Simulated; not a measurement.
# As2I6, PBE: a self-consistent calculation at fixed positions

Program: an electronic-structure code (development build), plane waves with its own PAW datasets. The cell is disordered. It was generated, and needn't be a real material.

## Input

Lengths are in Å, energies in eV and positions fractional. Keys for the starting density, mixing and convergence are left out.

```yaml
crystal:
  lattice:
    - [7.769774, 0.620191, 0.295605]
    - [-0.432367, 7.220589, 0.029889]
    - [-0.144643, 1.688867, 5.764836]
  atoms:
    - { symbol: As, position: [0.613708, 0.622316, 0.130011] }
    - { symbol: As, position: [0.421736, 0.323215, 0.82246] }
    - { symbol: I, position: [0.161338, 0.222795, 0.302932] }
    - { symbol: I, position: [0.007694, 0.460186, 0.714576] }
    - { symbol: I, position: [0.886872, 0.951738, 0.759447] }
    - { symbol: I, position: [0.189935, 0.72741, 0.169882] }
    - { symbol: I, position: [0.737146, 0.161168, 0.194143] }
    - { symbol: I, position: [0.452298, 0.912616, 0.643456] }
kpoints:
  mp_grid: { grid: [3, 3, 3], shift: [0.0, 0.5, 0.5] }
magnetization:
  spin_polarized: false
scf:
  occupations: { method: fermi_dirac }
  lower_state_search: "off"
hamiltonian:
  pseudopotentials: { kind: paw }
  xc: pbe
basis:
  ecutwfc: 420
```

## Result

- Free energy: -54784.3164 eV per cell, -6848.0396 eV per atom (its zero depends on the PAW datasets)
- Energy extrapolated to zero smearing: -54784.1398 eV per cell
- Valence electrons: 132
- k-points at the start of the run: 14
- Spin: not polarised

Electrons near each atom are the smooth valence density's integral over a sphere (radii in Å: As 1.40, I 1.40). The spheres may overlap, only waves up to 11 Å⁻¹ are summed, and the values aren't ionic charges.

| Atom | Electrons |
|---|---|
| As 1 | 13.35 |
| As 2 | 13.33 |
| I 3 | 14.91 |
| I 4 | 14.92 |
| I 5 | 14.93 |
| I 6 | 14.91 |
| I 7 | 14.91 |
| I 8 | 14.90 |

Long-wave Fourier components of the smooth valence density, as its integral over the cell times exp(-iG·r), in electrons:

| h k l | d, Å | Re | Im |
|---|---|---|---|
| 1 0 0 | 7.795 | 2.45 | -4.84 |
| 0 1 0 | 6.931 | 5.35 | -6.79 |
| 0 0 1 | 5.755 | 10.7 | 2.24 |
| 0 1 1 | 5.221 | -13.4 | 8.18 |
| 1 1 0 | 5.207 | -1.89 | 4.61 |
| 1 -1 0 | 5.153 | -4.07 | 14.7 |
| 1 0 1 | 4.699 | -8.97 | 8.59 |
| 1 0 -1 | 4.564 | -2.80 | 8.00 |
| 1 1 1 | 4.410 | 5.77 | -11.0 |
| 1 -1 -1 | 4.268 | 6.85 | -6.52 |
| 0 1 -1 | 3.913 | -9.08 | 0.83 |
| 2 0 0 | 3.897 | 5.67 | -5.32 |
| 1 -1 1 | 3.518 | 11.6 | -5.01 |
| 1 1 -1 | 3.477 | 32.6 | 32.0 |

This state isn't known to be the ground state.
